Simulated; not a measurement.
# Zr2Al6Se4, r2SCAN: a self-consistent calculation at fixed positions

Program: an electronic-structure code (development build), plane waves with its own PAW datasets. The cell is a known structure type with other elements put in, at an estimated volume. It was generated, and needn't be a real material.

## Input

Lengths are in Å, energies in eV and positions fractional. Keys for the starting density, mixing and convergence are left out.

```yaml
crystal:
  lattice:
    - [0.0, 3.955745, 0.0]
    - [7.456325, -1.977872, 0.0]
    - [3.115249, 0.0, -7.480223]
  atoms:
    - { symbol: Zr, position: [0.1369, 0.2738, 0.9542] }
    - { symbol: Zr, position: [0.8631, 0.7262, 0.0458] }
    - { symbol: Al, position: [0.5903, 0.1806, 0.3615] }
    - { symbol: Al, position: [0.4097, 0.8194, 0.6385] }
    - { symbol: Se, position: [0.522, 0.044, 0.7704] }
    - { symbol: Se, position: [0.478, 0.956, 0.2296] }
    - { symbol: Al, position: [0.0566, 0.1132, 0.6005] }
    - { symbol: Al, position: [0.9434, 0.8868, 0.3995] }
    - { symbol: Se, position: [0.1945, 0.389, 0.3152] }
    - { symbol: Se, position: [0.8055, 0.611, 0.6848] }
    - { symbol: Al, position: [0.6891, 0.3782, 0.5585] }
    - { symbol: Al, position: [0.3109, 0.6218, 0.4415] }
kpoints:
  mp_grid: { grid: [5, 3, 3], shift: [0.0, 0.5, 0.5] }
magnetization:
  spin_polarized: false
scf:
  occupations: { method: fermi_dirac }
  lower_state_search: "off"
hamiltonian:
  pseudopotentials: { kind: paw }
  xc: r2scan
basis:
  ecutwfc: 500
```

## Result

- Free energy: -33537.4990 eV per cell, -2794.7916 eV per atom (its zero depends on the PAW datasets)
- Energy extrapolated to zero smearing: -33537.3721 eV per cell
- Valence electrons: 106
- k-points at the start of the run: 23
- Spin: not polarised

Electrons near each atom are the smooth valence density's integral over a sphere (radii in Å: Zr 1.40, Al 1.40, Se 1.40). The spheres may overlap, only waves up to 11 Å⁻¹ are summed, and the values aren't ionic charges.

| Atom | Electrons |
|---|---|
| Zr 1 | 9.70 |
| Zr 2 | 9.70 |
| Al 3 | 2.61 |
| Al 4 | 2.61 |
| Se 5 | 15.45 |
| Se 6 | 15.45 |
| Al 7 | 2.61 |
| Al 8 | 2.61 |
| Se 9 | 15.39 |
| Se 10 | 15.39 |
| Al 11 | 2.57 |
| Al 12 | 2.57 |

Long-wave Fourier components of the smooth valence density, as its integral over the cell times exp(-iG·r), in electrons:

| h k l | d, Å | Re | Im |
|---|---|---|---|
| 0 0 1 | 7.480 | 0.84 | 0.00 |
| 0 1 0 | 6.883 | 4.74 | 0.00 |
| 0 1 1 | 6.449 | 4.78 | 0.00 |
| 0 1 -1 | 4.307 | 12.1 | 0.00 |
| 0 1 2 | 3.993 | 8.35 | 0.00 |
| 1 0 0 | 3.802 | -7.09 | 0.00 |
| 1 -1 0 | 3.802 | -7.10 | 0.00 |
| 0 0 2 | 3.740 | -26.0 | 0.00 |
| 0 2 1 | 3.716 | 21.1 | 0.00 |
| 1 0 1 | 3.545 | -17.7 | 0.00 |
| 1 -1 -1 | 3.545 | -17.7 | 0.00 |
| 0 2 0 | 3.442 | 10.7 | 0.00 |
| 1 0 -1 | 3.253 | 21.8 | 0.00 |
| 1 -1 1 | 3.253 | 21.8 | 0.00 |

This state isn't known to be the ground state.
